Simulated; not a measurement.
# SAg2, a composed functional: a self-consistent calculation at fixed positions

Program: an electronic-structure code (development build), plane waves with its own PAW datasets. The cell is a known structure type with other elements put in, at an estimated volume. It was generated, and needn't be a real material.

## Input

Lengths are in Å, energies in eV and positions fractional. Keys for the starting density, mixing and convergence are left out.

```yaml
crystal:
  lattice:
    - [0.0, 3.139406, 3.139406]
    - [3.139406, 0.0, 3.139406]
    - [3.139406, 3.139406, 0.0]
  atoms:
    - { symbol: S, position: [0.0, 0.0, 0.0] }
    - { symbol: Ag, position: [0.25, 0.25, 0.25] }
    - { symbol: Ag, position: [0.75, 0.75, 0.75] }
kpoints:
  mp_grid: { grid: [3, 3, 3], shift: [0, 0, 0] }
magnetization:
  spin_polarized: false
scf:
  occupations: { method: fermi_dirac, width: 0.1342 }
hamiltonian:
  pseudopotentials: { kind: paw }
  xc: { exchange: pbe, correlation: pbe, exx: { coeff: 0.232 } }
basis:
  ecutwfc: 420
```

## Result

The hybrid ran on the mesh above. Its free energy and density were then corrected to a 5×5×5 mesh, by adding the change that a PBE run showed between the two meshes.

- Free energy: -16088.8958 eV per cell, -5362.9653 eV per atom (its zero depends on the PAW datasets)
- Valence electrons: 44
- k-points at the start of the run: 4
- Spin: not polarised

Electrons near each atom are the smooth valence density's integral over a sphere (radii in Å: S 1.32, Ag 1.40). The spheres may overlap, only waves up to 11 Å⁻¹ are summed, and the values aren't ionic charges.

| Atom | Electrons |
|---|---|
| S 1 | 5.28 |
| Ag 2 | 17.96 |
| Ag 3 | 17.96 |

Long-wave Fourier components of the smooth valence density, as its integral over the cell times exp(-iG·r), in electrons:

| h k l | d, Å | Re | Im |
|---|---|---|---|
| 0 1 0 | 3.625 | 3.43 | 0.00 |
| 1 0 0 | 3.625 | 3.43 | 0.00 |
| 0 0 1 | 3.625 | 3.43 | 0.00 |
| 1 1 1 | 3.625 | 3.43 | 0.00 |
| 0 1 1 | 3.139 | -23.3 | 0.00 |
| 1 0 1 | 3.139 | -23.3 | 0.00 |
| 1 1 0 | 3.139 | -23.3 | 0.00 |
| 0 1 -1 | 2.220 | 20.4 | 0.00 |
| 1 0 -1 | 2.220 | 20.4 | 0.00 |
| 1 1 2 | 2.220 | 20.4 | 0.00 |
| 1 2 1 | 2.220 | 20.4 | 0.00 |
| 1 -1 0 | 2.220 | 20.4 | 0.00 |
| 2 1 1 | 2.220 | 20.4 | 0.00 |
| 0 1 2 | 1.893 | 0.54 | 0.00 |

This state isn't known to be the ground state.
